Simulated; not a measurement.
# BAu, r2SCAN: a self-consistent calculation at fixed positions

Program: an electronic-structure code (development build), plane waves with its own PAW datasets. The cell is a known structure type with other elements put in, then strained and with its atoms displaced. It was generated, and needn't be a real material.

## Input

Lengths are in Å, energies in eV and positions fractional. Keys for the starting density, mixing and convergence are left out.

```yaml
crystal:
  lattice:
    - [2.854684, -0.087081, -0.044975]
    - [-0.087081, 2.866535, -0.04007]
    - [-0.044975, -0.04007, 2.879621]
  atoms:
    - { symbol: B, position: [0.996457, 0.906328, 0.989205] }
    - { symbol: Au, position: [0.504713, 0.554908, 0.50717] }
kpoints:
  mp_grid: { grid: [6, 6, 6], shift: [0.0, 0.5, 0.0] }
magnetization:
  spin_polarized: false
scf:
  occupations: { method: fermi_dirac }
  lower_state_search: "off"
hamiltonian:
  pseudopotentials: { kind: paw }
  xc: r2scan
basis:
  ecutwfc: 500
```

## Result

- Free energy: -13317.1943 eV per cell, -6658.5971 eV per atom (its zero depends on the PAW datasets)
- Energy extrapolated to zero smearing: -13317.1835 eV per cell
- Valence electrons: 22
- k-points at the start of the run: 108
- Spin: not polarised

Electrons near each atom are the smooth valence density's integral over a sphere (radii in Å: B 1.15, Au 1.40). The spheres may overlap, only waves up to 11 Å⁻¹ are summed, and the values aren't ionic charges.

| Atom | Electrons |
|---|---|
| B 1 | 2.69 |
| Au 2 | 18.23 |

Long-wave Fourier components of the smooth valence density, as its integral over the cell times exp(-iG·r), in electrons:

| h k l | d, Å | Re | Im |
|---|---|---|---|
| 0 0 1 | 2.878 | -10.0 | 0.60 |
| 0 1 0 | 2.862 | -9.52 | 4.49 |
| 1 0 0 | 2.850 | -9.96 | 0.37 |
| 1 -1 0 | 2.084 | 7.58 | 2.09 |
| 0 1 -1 | 2.060 | 7.46 | -1.97 |
| 1 0 -1 | 2.059 | 7.86 | 0.09 |
| 0 1 1 | 2.000 | 6.79 | -2.47 |
| 1 0 1 | 1.992 | 7.35 | -0.50 |
| 1 1 0 | 1.960 | 6.57 | -2.31 |
| 1 -1 -1 | 1.690 | -4.61 | -1.88 |
| 1 -1 1 | 1.686 | -4.71 | -1.41 |
| 1 1 -1 | 1.653 | -4.46 | 1.62 |
| 1 1 1 | 1.589 | -4.02 | 1.80 |
| 0 0 2 | 1.439 | 3.33 | -0.29 |

This state isn't known to be the ground state.
